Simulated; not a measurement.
# Ni2O6Y2, r2SCAN +U: a self-consistent calculation at fixed positions

Program: an electronic-structure code (development build), plane waves with its own PAW datasets. The cell is a known structure type with other elements put in, at an estimated volume. It was generated, and needn't be a real material.

## Input

Lengths are in Å, energies in eV and positions fractional. Keys for the starting density, mixing and convergence are left out.

```yaml
crystal:
  lattice:
    - [3.95987869, 0.0, 0.0]
    - [0.0, 3.95987869, 0.0]
    - [0.0, 0.0, 7.91975739]
  atoms:
    - { symbol: Ni, position: [0.0, 0.0, 0.0], spin: 2.1 }
    - { symbol: Ni, position: [0.0, 0.0, 0.5], spin: -2.1 }
    - { symbol: O, position: [0.5, 0.0, 0.0] }
    - { symbol: O, position: [0.5, 0.0, 0.5] }
    - { symbol: O, position: [0.0, 0.5, 0.0] }
    - { symbol: O, position: [0.0, 0.5, 0.5] }
    - { symbol: O, position: [0.0, 0.0, 0.25] }
    - { symbol: O, position: [0.0, 0.0, 0.75] }
    - { symbol: "Y", position: [0.5, 0.5, 0.25] }
    - { symbol: "Y", position: [0.5, 0.5, 0.75] }
  symmetry: { detect: false, time_reversal: true }
kpoints:
  mp_grid: { grid: [5, 5, 3], shift: [0.5, 0.5, 0.0] }
magnetization:
  spin_polarized: true
scf:
  occupations: { method: fermi_dirac }
hamiltonian:
  pseudopotentials: { kind: paw }
  xc: r2scan
  hubbard:
    projectors: all-electron-ortho-atomic
    sites: [{ species: Ni, l: d, u_eff: 5.9 }]
basis:
  ecutwfc: 500
```

## Result

- Free energy: -22823.8083 eV per cell, -2282.3808 eV per atom (its zero depends on the PAW datasets)
- Energy extrapolated to zero smearing: -22823.7801 eV per cell
- Valence electrons: 94
- k-points at the start of the run: 38
- Spin: collinear
- Total spin moment of the cell: about -2.0 μB

Electrons near each atom are the smooth valence density's integral over a sphere (radii in Å: Ni 1.38, O 0.95, Y 1.40). The spheres may overlap, only waves up to 11 Å⁻¹ are summed, and the values aren't ionic charges. The spin moments are the program's own, from other spheres that don't overlap.

| Atom | Electrons | Spin moment, μB |
|---|---|---|
| Ni 1 | 18.05 | -1.49 |
| Ni 2 | 18.05 | -1.49 |
| O 3 | 5.64 | 0.19 |
| O 4 | 5.64 | 0.19 |
| O 5 | 5.64 | 0.19 |
| O 6 | 5.64 | 0.19 |
| O 7 | 5.64 | 0.18 |
| O 8 | 5.64 | 0.18 |
| Y 9 | 8.43 | -0.01 |
| Y 10 | 8.43 | -0.01 |

Long-wave Fourier components of the smooth valence density, as the integral over the cell of the density times exp(-iG·r), in electrons:

| h k l | d, Å | Re | Im |
|---|---|---|---|
| 0 0 2 | 3.960 | 26.8 | 0.00 |
| 0 1 0 | 3.960 | 26.8 | 0.00 |
| 1 0 0 | 3.960 | 26.8 | 0.00 |
| 0 1 2 | 2.800 | 26.7 | 0.00 |
| 0 1 -2 | 2.800 | 26.7 | 0.00 |
| 1 0 2 | 2.800 | 26.7 | 0.00 |
| 1 0 -2 | 2.800 | 26.7 | 0.00 |
| 1 1 0 | 2.800 | 26.7 | 0.00 |
| 1 -1 0 | 2.800 | 26.7 | 0.00 |
| 1 1 2 | 2.286 | -5.56 | 0.00 |
| 1 1 -2 | 2.286 | -5.56 | 0.00 |
| 1 -1 2 | 2.286 | -5.56 | 0.00 |
| 1 -1 -2 | 2.286 | -5.56 | 0.00 |
| 0 0 4 | 1.980 | 43.9 | 0.00 |

This state isn't known to be the ground state.
